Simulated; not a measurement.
# Ag4S8Fe4, PBE: a self-consistent calculation at fixed positions

Program: an electronic-structure code (development build), plane waves with its own PAW datasets. The cell is a slab in vacuum. It was generated, and needn't be a real material.

## Input

Lengths are in Å, energies in eV and positions fractional. Keys for the starting density, mixing and convergence are left out.

```yaml
crystal:
  lattice:
    - [5.583481, 0.0, 0.0]
    - [-0.104433, -5.487526, 0.0]
    - [0.0, 0.0, 19.245672]
  atoms:
    - { symbol: Ag, position: [0.338074, 0.32274, 0.160673] }
    - { symbol: Ag, position: [0.883218, 0.838406, 0.420064] }
    - { symbol: Ag, position: [0.311862, 0.8102, 0.035191] }
    - { symbol: Ag, position: [0.857836, 0.31361, 0.291453] }
    - { symbol: S, position: [0.623567, 0.569434, 0.097501] }
    - { symbol: S, position: [0.164555, 0.070986, 0.356289] }
    - { symbol: S, position: [0.607158, 0.029686, 0.228573] }
    - { symbol: S, position: [0.153096, 0.534029, 0.486006] }
    - { symbol: S, position: [0.040515, 0.073817, 0.098448] }
    - { symbol: S, position: [0.595055, 0.588682, 0.355144] }
    - { symbol: S, position: [0.106114, 0.60287, 0.227624] }
    - { symbol: S, position: [0.65631, 0.11711, 0.486026] }
    - { symbol: Fe, position: [0.850889, 0.818805, 0.164755] }
    - { symbol: Fe, position: [0.381552, 0.333445, 0.420611] }
    - { symbol: Fe, position: [0.810584, 0.310823, 0.031069] }
    - { symbol: Fe, position: [0.373226, 0.819427, 0.289754] }
kpoints:
  mp_grid: { grid: [3, 4, 1], shift: [0.0, 0.5, 0.0] }
magnetization:
  spin_polarized: false
scf:
  occupations: { method: fermi_dirac }
  lower_state_search: "off"
hamiltonian:
  pseudopotentials: { kind: paw }
  xc: pbe
basis:
  ecutwfc: 420
```

## Result

- Free energy: -55497.2449 eV per cell, -3468.5778 eV per atom (its zero depends on the PAW datasets)
- Energy extrapolated to zero smearing: -55496.8837 eV per cell
- Valence electrons: 188
- k-points at the start of the run: 6
- Spin: not polarised

Electrons near each atom are the smooth valence density's integral over a sphere (radii in Å: Ag 1.40, S 1.32, Fe 1.40). The spheres may overlap, only waves up to 11 Å⁻¹ are summed, and the values aren't ionic charges.

| Atom | Electrons |
|---|---|
| Ag 1 | 18.17 |
| Ag 2 | 18.18 |
| Ag 3 | 17.93 |
| Ag 4 | 18.17 |
| S 5 | 5.48 |
| S 6 | 5.48 |
| S 7 | 5.59 |
| S 8 | 5.17 |
| S 9 | 5.51 |
| S 10 | 5.50 |
| S 11 | 5.51 |
| S 12 | 5.13 |
| Fe 13 | 16.04 |
| Fe 14 | 15.93 |
| Fe 15 | 15.39 |
| Fe 16 | 16.14 |

Long-wave Fourier components of the smooth valence density, as its integral over the cell times exp(-iG·r), in electrons:

| h k l | d, Å | Re | Im |
|---|---|---|---|
| 0 0 1 | 19.246 | 4.96 | -116 |
| 0 0 2 | 9.623 | 5.51 | 0.18 |
| 0 0 3 | 6.415 | 6.52 | -37.2 |
| 1 0 0 | 5.582 | 0.77 | 0.21 |
| 0 1 0 | 5.487 | 0.62 | -0.19 |
| 1 0 1 | 5.362 | -0.57 | -3.55 |
| 1 0 -1 | 5.362 | -1.84 | -2.76 |
| 0 1 1 | 5.277 | -0.33 | 1.50 |
| 0 1 -1 | 5.277 | -0.41 | 2.66 |
| 1 0 2 | 4.829 | -3.06 | -1.03 |
| 1 0 -2 | 4.829 | 3.79 | -1.88 |
| 0 0 4 | 4.811 | 6.59 | 1.42 |
| 0 1 2 | 4.767 | -0.18 | 2.12 |
| 0 1 -2 | 4.767 | 0.25 | -1.16 |

This state isn't known to be the ground state.
